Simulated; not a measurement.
# Pd4As4Se4, PBE: a self-consistent calculation at fixed positions

Program: an electronic-structure code (development build), plane waves with its own PAW datasets. The cell is a slab in vacuum. It was generated, and needn't be a real material.

## Input

Lengths are in Å, energies in eV and positions fractional. Keys for the starting density, mixing and convergence are left out.

```yaml
crystal:
  lattice:
    - [5.950458, 0.0, 0.0]
    - [-0.22866, -6.054051, 0.0]
    - [0.0, 0.0, 19.62007212]
  atoms:
    - { symbol: Pd, position: [0.033804, 0.048814, 0.57364509] }
    - { symbol: Pd, position: [0.545331, 0.533825, 0.57587371] }
    - { symbol: Pd, position: [0.504591, 0.021904, 0.42485599] }
    - { symbol: Pd, position: [0.016307, 0.52272, 0.41972593] }
    - { symbol: As, position: [0.634098, 0.63673, 0.45712563] }
    - { symbol: As, position: [0.891579, 0.125319, 0.39213234] }
    - { symbol: As, position: [0.13435, 0.423333, 0.54008763] }
    - { symbol: As, position: [0.425772, 0.924948, 0.6085135] }
    - { symbol: Se, position: [0.387386, 0.394899, 0.38678636] }
    - { symbol: Se, position: [0.125977, 0.90121, 0.45902169] }
    - { symbol: Se, position: [0.916429, 0.664235, 0.61321364] }
    - { symbol: Se, position: [0.650002, 0.148455, 0.53817904] }
kpoints:
  mp_grid: { grid: [3, 3, 1], shift: [0.0, 0.5, 0.0] }
magnetization:
  spin_polarized: false
scf:
  occupations: { method: fermi_dirac }
hamiltonian:
  pseudopotentials: { kind: paw }
  xc: pbe
basis:
  ecutwfc: 420
```

## Result

- Free energy: -69193.5232 eV per cell, -5766.1269 eV per atom (its zero depends on the PAW datasets)
- Energy extrapolated to zero smearing: -69193.4013 eV per cell
- Valence electrons: 196
- k-points at the start of the run: 5
- Spin: not polarised

Electrons near each atom are the smooth valence density's integral over a sphere (radii in Å: Pd 1.40, As 1.40, Se 1.40). The spheres may overlap, only waves up to 11 Å⁻¹ are summed, and the values aren't ionic charges.

| Atom | Electrons |
|---|---|
| Pd 1 | 17.47 |
| Pd 2 | 17.40 |
| Pd 3 | 17.49 |
| Pd 4 | 17.44 |
| As 5 | 14.05 |
| As 6 | 14.01 |
| As 7 | 14.06 |
| As 8 | 13.98 |
| Se 9 | 15.07 |
| Se 10 | 15.23 |
| Se 11 | 15.07 |
| Se 12 | 15.22 |

Long-wave Fourier components of the smooth valence density, as the integral over the cell of the density times exp(-iG·r), in electrons:

| h k l | d, Å | Re | Im |
|---|---|---|---|
| 0 0 1 | 19.620 | -169 | -1.06 |
| 0 0 2 | 9.810 | 102 | 1.60 |
| 0 0 3 | 6.540 | -21.5 | -1.34 |
| 0 1 0 | 6.054 | 1.87 | -0.51 |
| 1 0 0 | 5.946 | 1.77 | 1.58 |
| 0 1 1 | 5.785 | -15.7 | 3.30 |
| 0 1 -1 | 5.785 | 11.5 | -2.01 |
| 1 0 1 | 5.691 | -4.59 | -0.75 |
| 1 0 -1 | 5.691 | 1.49 | -2.32 |
| 0 1 2 | 5.152 | 19.0 | -4.13 |
| 0 1 -2 | 5.152 | -14.1 | 2.24 |
| 1 0 2 | 5.085 | 5.49 | 0.60 |
| 1 0 -2 | 5.085 | -3.50 | 2.14 |
| 0 0 4 | 4.905 | -41.8 | 0.33 |

This state isn't known to be the ground state.
